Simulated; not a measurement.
# Br2Mn2F8, PBE +U: a self-consistent calculation at fixed positions

Program: an electronic-structure code (development build), plane waves with its own PAW datasets. The cell is a known structure type with other elements put in, then strained and with its atoms displaced. It was generated, and needn't be a real material.

## Input

Lengths are in Å, energies in eV and positions fractional. Keys for the starting density, mixing and convergence are left out.

```yaml
crystal:
  lattice:
    - [4.168354, 0.015599, -0.021614]
    - [2.056263, -7.450169, 0.015648]
    - [0.030744, 0.021028, -5.885002]
  atoms:
    - { symbol: Br, position: [0.773972, 0.311859, 0.5304] }
    - { symbol: Br, position: [0.186687, 0.693975, 0.038415] }
    - { symbol: Mn, position: [0.403557, 0.165289, 0.970979] }
    - { symbol: Mn, position: [0.635204, 0.84999, 0.491945] }
    - { symbol: F, position: [0.357274, 0.313729, 0.253924] }
    - { symbol: F, position: [0.633852, 0.673218, 0.792876] }
    - { symbol: F, position: [0.30912, 0.423242, 0.791078] }
    - { symbol: F, position: [0.679615, 0.591886, 0.311088] }
    - { symbol: F, position: [0.506683, 0.068976, 0.648897] }
    - { symbol: F, position: [0.513157, 0.936695, 0.170131] }
    - { symbol: F, position: [0.895174, 0.165929, 0.948052] }
    - { symbol: F, position: [0.090389, 0.834474, 0.471721] }
kpoints:
  mp_grid: { grid: [5, 3, 3], shift: [0.0, 0.5, 0.0] }
magnetization:
  spin_polarized: true
scf:
  occupations: { method: fermi_dirac }
hamiltonian:
  pseudopotentials: { kind: paw }
  xc: pbe
  hubbard:
    projectors: all-electron-ortho-atomic
    sites: [{ species: Mn, l: d, u_eff: 2.6 }]
basis:
  ecutwfc: 420
```

## Result

- Free energy: -19822.7806 eV per cell, -1651.8984 eV per atom (its zero depends on the PAW datasets)
- Energy extrapolated to zero smearing: -19822.6743 eV per cell
- Valence electrons: 100
- k-points at the start of the run: 23
- Spin: collinear
- Total spin moment of the cell: about 4.4 μB

Electrons near each atom are the smooth valence density's integral over a sphere (radii in Å: Br 1.40, Mn 1.40, F 0.96). The spheres may overlap, only waves up to 11 Å⁻¹ are summed, and the values aren't ionic charges. The spin moments are the program's own, from other spheres that don't overlap.

| Atom | Electrons | Spin moment, μB |
|---|---|---|
| Br 1 | 5.57 | -1.05 |
| Br 2 | 5.56 | -0.91 |
| Mn 3 | 14.14 | 3.79 |
| Mn 4 | 14.41 | 3.60 |
| F 5 | 6.61 | -0.24 |
| F 6 | 6.56 | -0.28 |
| F 7 | 6.55 | -0.36 |
| F 8 | 6.55 | -0.35 |
| F 9 | 6.73 | -0.05 |
| F 10 | 6.69 | -0.03 |
| F 11 | 6.67 | -0.06 |
| F 12 | 6.69 | -0.03 |

Long-wave Fourier components of the smooth valence density, as its integral over the cell times exp(-iG·r), in electrons:

| h k l | d, Å | Re | Im |
|---|---|---|---|
| 0 1 0 | 7.458 | 12.4 | -0.54 |
| 0 0 1 | 5.885 | -0.39 | 1.89 |
| 0 1 -1 | 4.636 | -7.83 | -20.1 |
| 0 1 1 | 4.604 | 4.24 | -20.3 |
| 1 0 0 | 4.022 | -30.0 | 3.21 |
| 1 1 0 | 4.007 | -22.4 | 5.55 |
| 0 2 0 | 3.729 | -13.9 | -0.35 |
| 1 0 1 | 3.339 | -1.19 | -15.8 |
| 1 1 1 | 3.324 | -2.30 | 5.30 |
| 1 0 -1 | 3.302 | -1.31 | -15.2 |
| 1 1 -1 | 3.300 | 3.81 | 2.96 |
| 1 -1 0 | 3.206 | 5.94 | -0.04 |
| 1 2 0 | 3.183 | -0.07 | 2.61 |
| 0 2 -1 | 3.160 | -12.8 | -26.1 |

This state isn't known to be the ground state.
